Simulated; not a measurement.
# RuNi2, PBE: a self-consistent calculation at fixed positions

Program: an electronic-structure code (development build), plane waves with its own PAW datasets. The cell is disordered. It was generated, and needn't be a real material.

## Input

Lengths are in Å, energies in eV and positions fractional. Keys for the starting density, mixing and convergence are left out.

```yaml
crystal:
  lattice:
    - [4.510556, -0.593238, -0.209214]
    - [-0.242577, 2.982765, -0.283392]
    - [-0.795602, 0.804465, 3.412053]
  atoms:
    - { symbol: Ru, position: [0.311644, 0.37733, 0.994903] }
    - { symbol: Ni, position: [0.617503, 0.919215, 0.577427] }
    - { symbol: Ni, position: [0.008873, 0.721377, 0.338995] }
kpoints:
  mp_grid: { grid: [4, 6, 5], shift: [0.0, 0.5, 0.5] }
magnetization:
  spin_polarized: false
scf:
  occupations: { method: fermi_dirac }
  lower_state_search: "off"
hamiltonian:
  pseudopotentials: { kind: paw }
  xc: pbe
basis:
  ecutwfc: 420
```

## Result

- Free energy: -17556.0908 eV per cell, -5852.0303 eV per atom (its zero depends on the PAW datasets)
- Energy extrapolated to zero smearing: -17555.9787 eV per cell
- Valence electrons: 52
- k-points at the start of the run: 60
- Spin: not polarised

Electrons near each atom are the smooth valence density's integral over a sphere (radii in Å: Ru 1.40, Ni 1.38). The spheres may overlap, only waves up to 11 Å⁻¹ are summed, and the values aren't ionic charges.

| Atom | Electrons |
|---|---|
| Ru 1 | 14.93 |
| Ni 2 | 17.46 |
| Ni 3 | 17.50 |

Long-wave Fourier components of the smooth valence density, as its integral over the cell times exp(-iG·r), in electrons:

| h k l | d, Å | Re | Im |
|---|---|---|---|
| 1 0 0 | 4.292 | -0.63 | -1.81 |
| 0 0 1 | 3.422 | -9.65 | -5.15 |
| 1 0 -1 | 3.117 | 2.70 | -0.40 |
| 0 1 0 | 2.928 | 2.57 | 13.2 |
| 1 -1 0 | 2.637 | 0.67 | 3.07 |
| 1 -1 -1 | 2.403 | 26.9 | -1.64 |
| 1 0 1 | 2.381 | -5.39 | -27.8 |
| 0 1 1 | 2.340 | -5.90 | -9.88 |
| 1 1 0 | 2.248 | -15.1 | 20.3 |
| 2 0 0 | 2.146 | 7.47 | -7.79 |
| 0 1 -1 | 2.126 | -18.8 | -20.8 |
| 2 0 -1 | 2.090 | -14.9 | 23.2 |
| 1 1 -1 | 1.939 | 0.09 | 1.24 |
| 2 -1 -1 | 1.917 | 8.91 | 7.34 |

This state isn't known to be the ground state.
